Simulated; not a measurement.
# Cs2YBr6Na, a composed functional: a self-consistent calculation at fixed positions

Program: an electronic-structure code (development build), plane waves with its own PAW datasets. The cell is a known structure type with other elements put in, then strained and with its atoms displaced. It was generated, and needn't be a real material.

## Input

Lengths are in Å, energies in eV and positions fractional. Keys for the starting density, mixing and convergence are left out.

```yaml
crystal:
  lattice:
    - [0.009159, 5.402248, 5.756183]
    - [5.710123, -0.124982, 5.890325]
    - [5.595063, 5.421328, -0.009922]
  atoms:
    - { symbol: Cs, position: [0.287471, 0.231172, 0.238179] }
    - { symbol: Cs, position: [0.746599, 0.766415, 0.717244] }
    - { symbol: "Y", position: [0.051986, 0.974715, 0.997067] }
    - { symbol: Br, position: [0.79232, 0.223563, 0.255781] }
    - { symbol: Br, position: [0.266347, 0.729151, 0.265655] }
    - { symbol: Br, position: [0.253371, 0.795799, 0.747498] }
    - { symbol: Br, position: [0.753155, 0.263852, 0.71488] }
    - { symbol: Br, position: [0.253138, 0.238004, 0.73743] }
    - { symbol: Br, position: [0.730317, 0.752055, 0.273342] }
    - { symbol: Na, position: [0.501768, 0.462082, 0.526584] }
kpoints:
  mp_grid: { grid: [3, 3, 3], shift: [0.0, 0.0, 0.5] }
magnetization:
  spin_polarized: false
scf:
  occupations: { method: cold, width: 0.0624 }
  lower_state_search: "off"
hamiltonian:
  pseudopotentials: { kind: paw }
  xc: { exchange: { rpbe: 0.81, pbe: 0.19 }, correlation: lyp }
basis:
  ecutwfc: 420
```

## Result

- Free energy: -33437.0975 eV per cell, -3343.7097 eV per atom (its zero depends on the PAW datasets)
- Energy extrapolated to zero smearing: -33437.0975 eV per cell
- Valence electrons: 80
- k-points at the start of the run: 14
- Spin: not polarised

Electrons near each atom are the smooth valence density's integral over a sphere (radii in Å: Cs 1.40, Y 1.40, Br 1.40, Na 1.40). The spheres may overlap, only waves up to 11 Å⁻¹ are summed, and the values aren't ionic charges.

| Atom | Electrons |
|---|---|
| Cs 1 | 6.67 |
| Cs 2 | 6.68 |
| Y 3 | 8.89 |
| Br 4 | 6.13 |
| Br 5 | 6.17 |
| Br 6 | 6.24 |
| Br 7 | 6.14 |
| Br 8 | 6.16 |
| Br 9 | 6.10 |
| Na 10 | 8.43 |

Long-wave Fourier components of the smooth valence density, as its integral over the cell times exp(-iG·r), in electrons:

| h k l | d, Å | Re | Im |
|---|---|---|---|
| 0 1 0 | 6.661 | 4.31 | -0.78 |
| 0 0 1 | 6.484 | -3.58 | 1.25 |
| 1 1 1 | 6.464 | 2.57 | -1.86 |
| 1 0 0 | 6.458 | -1.39 | -2.52 |
| 1 1 0 | 5.826 | 14.4 | -2.03 |
| 0 1 1 | 5.646 | 15.0 | 1.87 |
| 1 0 1 | 5.472 | 14.4 | -5.81 |
| 1 2 1 | 4.098 | 15.4 | 4.70 |
| 0 1 -1 | 4.040 | 13.8 | 1.99 |
| 1 0 -1 | 4.012 | 14.0 | -4.12 |
| 1 -1 0 | 3.967 | 13.9 | -4.49 |
| 2 1 1 | 3.939 | 13.1 | -6.94 |
| 1 1 2 | 3.893 | 14.4 | 1.28 |
| 1 2 0 | 3.535 | 0.03 | -3.81 |

This state isn't known to be the ground state.
